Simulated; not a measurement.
# Nb5Ni4P4, PBE: a self-consistent calculation at fixed positions

Program: an electronic-structure code (development build), plane waves with its own PAW datasets. The cell is a slab in vacuum. It was generated, and needn't be a real material.

## Input

Lengths are in Å, energies in eV and positions fractional. Keys for the starting density, mixing and convergence are left out.

```yaml
crystal:
  lattice:
    - [7.193543, 0.0, 0.0]
    - [-0.569226, 3.343638, 0.0]
    - [0.0, 0.0, 23.74533396]
  atoms:
    - { symbol: Nb, position: [0.970224, 0.806287, 0.64203494] }
    - { symbol: Nb, position: [0.29478, 0.166285, 0.35796507] }
    - { symbol: Nb, position: [0.044035, 0.463847, 0.53558172] }
    - { symbol: Nb, position: [0.65965, 0.204205, 0.63278657] }
    - { symbol: Nb, position: [0.960312, 0.982416, 0.4433706] }
    - { symbol: Ni, position: [0.447488, 0.612912, 0.55458963] }
    - { symbol: Ni, position: [0.661625, 0.272042, 0.50900351] }
    - { symbol: Ni, position: [0.519614, 0.727128, 0.43980388] }
    - { symbol: Ni, position: [0.287, 0.093745, 0.48207102] }
    - { symbol: P, position: [0.697966, 0.307404, 0.40393767] }
    - { symbol: P, position: [0.173941, 0.571971, 0.44048188] }
    - { symbol: P, position: [0.311527, 0.025232, 0.57777949] }
    - { symbol: P, position: [0.757011, 0.822683, 0.5436954] }
kpoints:
  mp_grid: { grid: [3, 5, 1], shift: [0.0, 0.5, 0.0] }
magnetization:
  spin_polarized: false
scf:
  occupations: { method: fermi_dirac }
  lower_state_search: "off"
hamiltonian:
  pseudopotentials: { kind: paw }
  xc: pbe
efield:
  axis: 3
  dipole_correction: true
basis:
  ecutwfc: 420
```

## Result

- Free energy: -49140.3189 eV per cell, -3780.0245 eV per atom (its zero depends on the PAW datasets)
- Energy extrapolated to zero smearing: -49140.1100 eV per cell
- Valence electrons: 157
- k-points at the start of the run: 8
- Spin: not polarised

Electrons near each atom are the smooth valence density's integral over a sphere (radii in Å: Nb 1.40, Ni 1.38, P 1.39). The spheres may overlap, only waves up to 11 Å⁻¹ are summed, and the values aren't ionic charges.

| Atom | Electrons |
|---|---|
| Nb 1 | 11.20 |
| Nb 2 | 11.01 |
| Nb 3 | 11.57 |
| Nb 4 | 11.19 |
| Nb 5 | 11.84 |
| Ni 6 | 18.60 |
| Ni 7 | 18.59 |
| Ni 8 | 17.91 |
| Ni 9 | 18.54 |
| P 10 | 4.62 |
| P 11 | 5.84 |
| P 12 | 5.46 |
| P 13 | 5.71 |

Long-wave Fourier components of the smooth valence density, as the integral over the cell of the density times exp(-iG·r), in electrons:

| h k l | d, Å | Re | Im |
|---|---|---|---|
| 0 0 1 | 23.745 | -136 | 5.35 |
| 0 0 2 | 11.873 | 87.1 | -5.45 |
| 0 0 3 | 7.915 | -38.2 | -0.28 |
| 1 0 0 | 7.091 | -22.7 | -4.26 |
| 1 0 1 | 6.795 | 8.30 | 9.56 |
| 1 0 -1 | 6.795 | 36.1 | -1.00 |
| 1 0 2 | 6.088 | -3.55 | -9.62 |
| 1 0 -2 | 6.088 | -36.7 | 0.93 |
| 0 0 4 | 5.936 | 11.1 | 7.51 |
| 1 0 3 | 5.282 | 8.61 | 3.95 |
| 1 0 -3 | 5.282 | 22.0 | 4.76 |
| 0 0 5 | 4.749 | -7.21 | -10.8 |
| 1 0 4 | 4.552 | -14.5 | 3.11 |
| 1 0 -4 | 4.552 | -1.11 | -11.1 |

This state isn't known to be the ground state. Spin polarisation was switched off, and a magnetic state may lie much lower.
